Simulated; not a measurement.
# Si3LiCa4N6, r2SCAN: a self-consistent calculation at fixed positions

Program: an electronic-structure code (development build), plane waves with its own PAW datasets. The cell is a known structure type with other elements put in, at an estimated volume. It was generated, and needn't be a real material.

## Input

Lengths are in Å, energies in eV and positions fractional. Keys for the starting density, mixing and convergence are left out.

```yaml
crystal:
  lattice:
    - [-3.781449, 3.781449, 3.781449]
    - [3.781449, -3.781449, 3.781449]
    - [3.781449, 3.781449, -3.781449]
  atoms:
    - { symbol: Si, position: [0.0, 0.5, 0.5] }
    - { symbol: Si, position: [0.5, 0.0, 0.5] }
    - { symbol: Si, position: [0.5, 0.5, 0.0] }
    - { symbol: Li, position: [0.0, 0.0, 0.0] }
    - { symbol: Ca, position: [0.5, 0.5, 0.5] }
    - { symbol: Ca, position: [0.5, 0.0, 0.0] }
    - { symbol: Ca, position: [0.0, 0.0, 0.5] }
    - { symbol: Ca, position: [0.0, 0.5, 0.0] }
    - { symbol: "N", position: [0.0, 0.313, 0.313] }
    - { symbol: "N", position: [0.313, 0.0, 0.313] }
    - { symbol: "N", position: [0.0, 0.687, 0.687] }
    - { symbol: "N", position: [0.687, 0.0, 0.687] }
    - { symbol: "N", position: [0.313, 0.313, 0.0] }
    - { symbol: "N", position: [0.687, 0.687, 0.0] }
kpoints:
  mp_grid: { grid: [4, 4, 4], shift: [0.0, 0.0, 0.0] }
magnetization:
  spin_polarized: false
scf:
  occupations: { method: fermi_dirac, width: 0.0165 }
  lower_state_search: "off"
hamiltonian:
  pseudopotentials: { kind: paw }
  xc: r2scan
basis:
  ecutwfc: 500
```

## Result

- Free energy: -11720.1923 eV per cell, -837.1566 eV per atom (its zero depends on the PAW datasets)
- Energy extrapolated to zero smearing: -11720.1866 eV per cell
- Valence electrons: 85
- k-points at the start of the run: 8
- Spin: not polarised

Electrons near each atom are the smooth valence density's integral over a sphere (radii in Å: Si 1.40, Li 1.40, Ca 1.40, N 1.02). The spheres may overlap, only waves up to 11 Å⁻¹ are summed, and the values aren't ionic charges.

| Atom | Electrons |
|---|---|
| Si 1 | 6.74 |
| Si 2 | 6.74 |
| Si 3 | 6.74 |
| Li 4 | 2.76 |
| Ca 5 | 8.36 |
| Ca 6 | 8.36 |
| Ca 7 | 8.36 |
| Ca 8 | 8.36 |
| N 9 | 5.19 |
| N 10 | 5.19 |
| N 11 | 5.19 |
| N 12 | 5.19 |
| N 13 | 5.19 |
| N 14 | 5.19 |

Long-wave Fourier components of the smooth valence density, as its integral over the cell times exp(-iG·r), in electrons:

| h k l | d, Å | Re | Im |
|---|---|---|---|
| 0 0 1 | 5.348 | 1.98 | 0.00 |
| 0 1 0 | 5.348 | 1.98 | 0.00 |
| 0 1 -1 | 5.348 | 1.98 | 0.00 |
| 1 0 0 | 5.348 | 1.98 | 0.00 |
| 1 0 -1 | 5.348 | 1.98 | 0.00 |
| 1 -1 0 | 5.348 | 1.98 | 0.00 |
| 1 -1 -1 | 3.781 | -8.40 | 0.00 |
| 1 1 -1 | 3.781 | -8.40 | 0.00 |
| 1 -1 1 | 3.781 | -8.40 | 0.00 |
| 2 -1 0 | 3.087 | -10.0 | 0.00 |
| 0 1 1 | 3.087 | -10.0 | 0.00 |
| 0 1 -2 | 3.087 | -10.0 | 0.00 |
| 0 2 -1 | 3.087 | -10.0 | 0.00 |
| 1 0 1 | 3.087 | -10.0 | 0.00 |

This state isn't known to be the ground state.
